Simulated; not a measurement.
# Sr4Zn2N4, a composed functional: a self-consistent calculation at fixed positions

Program: an electronic-structure code (development build), plane waves with its own PAW datasets. The cell is a known structure type with other elements put in, at an estimated volume, with no exact symmetry. It was generated, and needn't be a real material.

## Input

Lengths are in Å, energies in eV and positions fractional. Keys for the starting density, mixing and convergence are left out.

```yaml
crystal:
  lattice:
    - [-0.03331573, 7.66064898, 0.01218076]
    - [3.90580307, -0.01665787, -0.01157473]
    - [1.96398375, 1.89661992, -6.45646505]
  atoms:
    - { symbol: Sr, position: [0.161014, 0.347015, 0.321796] }
    - { symbol: Sr, position: [0.673473, 0.363485, 0.305199] }
    - { symbol: Sr, position: [0.334813, 0.659651, 0.685352] }
    - { symbol: Sr, position: [0.829183, 0.638442, 0.699116] }
    - { symbol: Zn, position: [0.993765, 0.00625, 0.004384] }
    - { symbol: Zn, position: [0.497369, 0.01659, 0.966348] }
    - { symbol: "N", position: [0.080499, 0.130876, 0.680721] }
    - { symbol: "N", position: [0.57786, 0.141715, 0.703282] }
    - { symbol: "N", position: [0.432872, 0.891577, 0.297384] }
    - { symbol: "N", position: [0.926893, 0.860953, 0.286901] }
kpoints:
  mp_grid: { grid: [3, 5, 3], shift: [0.0, 0.0, 0.5] }
magnetization:
  spin_polarized: false
scf:
  occupations: { method: fermi_dirac }
  lower_state_search: "off"
hamiltonian:
  pseudopotentials: { kind: paw }
  xc:
    exchange: { pbe: { weight: 1.0, kappa: 0.459, mu: 0.1102 } }
    correlation: { pbe: { weight: 1.0, beta: 0.0493 } }
basis:
  ecutwfc: 420
```

## Result

- Free energy: -21973.5777 eV per cell, -2197.3578 eV per atom (its zero depends on the PAW datasets)
- Energy extrapolated to zero smearing: -21973.5715 eV per cell
- Valence electrons: 84
- k-points at the start of the run: 23
- Spin: not polarised

Electrons near each atom are the smooth valence density's integral over a sphere (radii in Å: Sr 1.40, Zn 1.40, N 1.02). The spheres may overlap, only waves up to 11 Å⁻¹ are summed, and the values aren't ionic charges.

| Atom | Electrons |
|---|---|
| Sr 1 | 8.16 |
| Sr 2 | 8.11 |
| Sr 3 | 8.12 |
| Sr 4 | 8.10 |
| Zn 5 | 11.68 |
| Zn 6 | 11.94 |
| N 7 | 4.64 |
| N 8 | 4.83 |
| N 9 | 4.58 |
| N 10 | 4.71 |

Long-wave Fourier components of the smooth valence density, as the integral over the cell of the density times exp(-iG·r), in electrons:

| h k l | d, Å | Re | Im |
|---|---|---|---|
| 1 0 0 | 7.350 | 0.17 | 0.77 |
| 0 0 1 | 6.454 | 3.42 | 1.84 |
| 1 0 1 | 5.713 | 0.19 | -1.46 |
| 1 0 -1 | 4.287 | -0.53 | 4.37 |
| 0 1 1 | 3.744 | 14.4 | 0.90 |
| 0 1 0 | 3.732 | 15.8 | -1.66 |
| 2 0 0 | 3.675 | 16.4 | 0.42 |
| 2 0 1 | 3.669 | 13.7 | 2.88 |
| 1 -1 0 | 3.457 | -0.40 | -1.49 |
| 1 1 1 | 3.438 | 0.36 | 0.66 |
| 1 0 2 | 3.319 | 0.96 | -5.89 |
| 1 -1 -1 | 3.243 | -0.03 | 1.34 |
| 0 0 2 | 3.227 | -10.3 | 2.40 |
| 1 1 0 | 3.212 | -0.59 | -0.60 |

This state isn't known to be the ground state.
